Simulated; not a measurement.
# CeZn2Mg, r2SCAN: a self-consistent calculation at fixed positions

Program: an electronic-structure code (development build), plane waves with its own PAW datasets. The cell is strained, with displaced atoms. It was generated, and needn't be a real material.

## Input

Lengths are in Å, energies in eV and positions fractional. Keys for the starting density, mixing and convergence are left out.

```yaml
crystal:
  lattice:
    - [0.061032, 3.484174, 3.518046]
    - [3.592198, 0.061384, 3.517693]
    - [3.613306, 3.50493, 0.040276]
  atoms:
    - { symbol: Ce, position: [0.98812, 0.01138, 0.002934] }
    - { symbol: Zn, position: [0.240829, 0.241309, 0.264633] }
    - { symbol: Zn, position: [0.717266, 0.753274, 0.753304] }
    - { symbol: Mg, position: [0.483165, 0.52326, 0.514199] }
kpoints:
  mp_grid: { grid: [5, 5, 5], shift: [0.0, 0.0, 0.0] }
magnetization:
  spin_polarized: true
scf:
  occupations: { method: fermi_dirac, width: 0.1366 }
hamiltonian:
  pseudopotentials: { kind: paw }
  xc: r2scan
basis:
  ecutwfc: 500
```

## Result

- Free energy: -15168.7145 eV per cell, -3792.1786 eV per atom (its zero depends on the PAW datasets)
- Energy extrapolated to zero smearing: -15168.6294 eV per cell
- Valence electrons: 46
- k-points at the start of the run: 63
- Spin: collinear
- Total spin moment of the cell: about 1.0 μB

Electrons near each atom are the smooth valence density's integral over a sphere (radii in Å: Ce 1.40, Zn 1.40, Mg 1.40). The spheres may overlap, only waves up to 11 Å⁻¹ are summed, and the values aren't ionic charges. The spin moments are the program's own, from other spheres that don't overlap.

| Atom | Electrons | Spin moment, μB |
|---|---|---|
| Ce 1 | 9.36 | 0.90 |
| Zn 2 | 11.22 | 0.02 |
| Zn 3 | 11.23 | 0.02 |
| Mg 4 | 8.88 | 0.00 |

Long-wave Fourier components of the smooth valence density, as its integral over the cell times exp(-iG·r), in electrons:

| h k l | d, Å | Re | Im |
|---|---|---|---|
| 1 1 1 | 4.116 | 0.34 | 1.07 |
| 0 0 1 | 4.053 | -1.87 | 0.63 |
| 1 0 0 | 4.023 | -2.64 | -0.53 |
| 0 1 0 | 4.021 | -0.45 | 0.69 |
| 0 1 1 | 3.571 | -5.20 | -1.59 |
| 1 1 0 | 3.497 | -4.83 | -3.01 |
| 1 0 1 | 3.463 | -4.92 | -0.92 |
| 1 1 2 | 2.515 | 24.5 | -0.98 |
| 1 2 1 | 2.513 | 24.4 | -0.39 |
| 1 0 -1 | 2.485 | 24.1 | 4.34 |
| 2 1 1 | 2.475 | 23.9 | 3.32 |
| 1 -1 0 | 2.458 | 23.9 | 3.72 |
| 0 1 -1 | 2.447 | 24.1 | 0.57 |
| 1 2 2 | 2.166 | -4.43 | 1.87 |

This state isn't known to be the ground state. An open f shell has many self-consistent states, and a run often ends in a higher one.
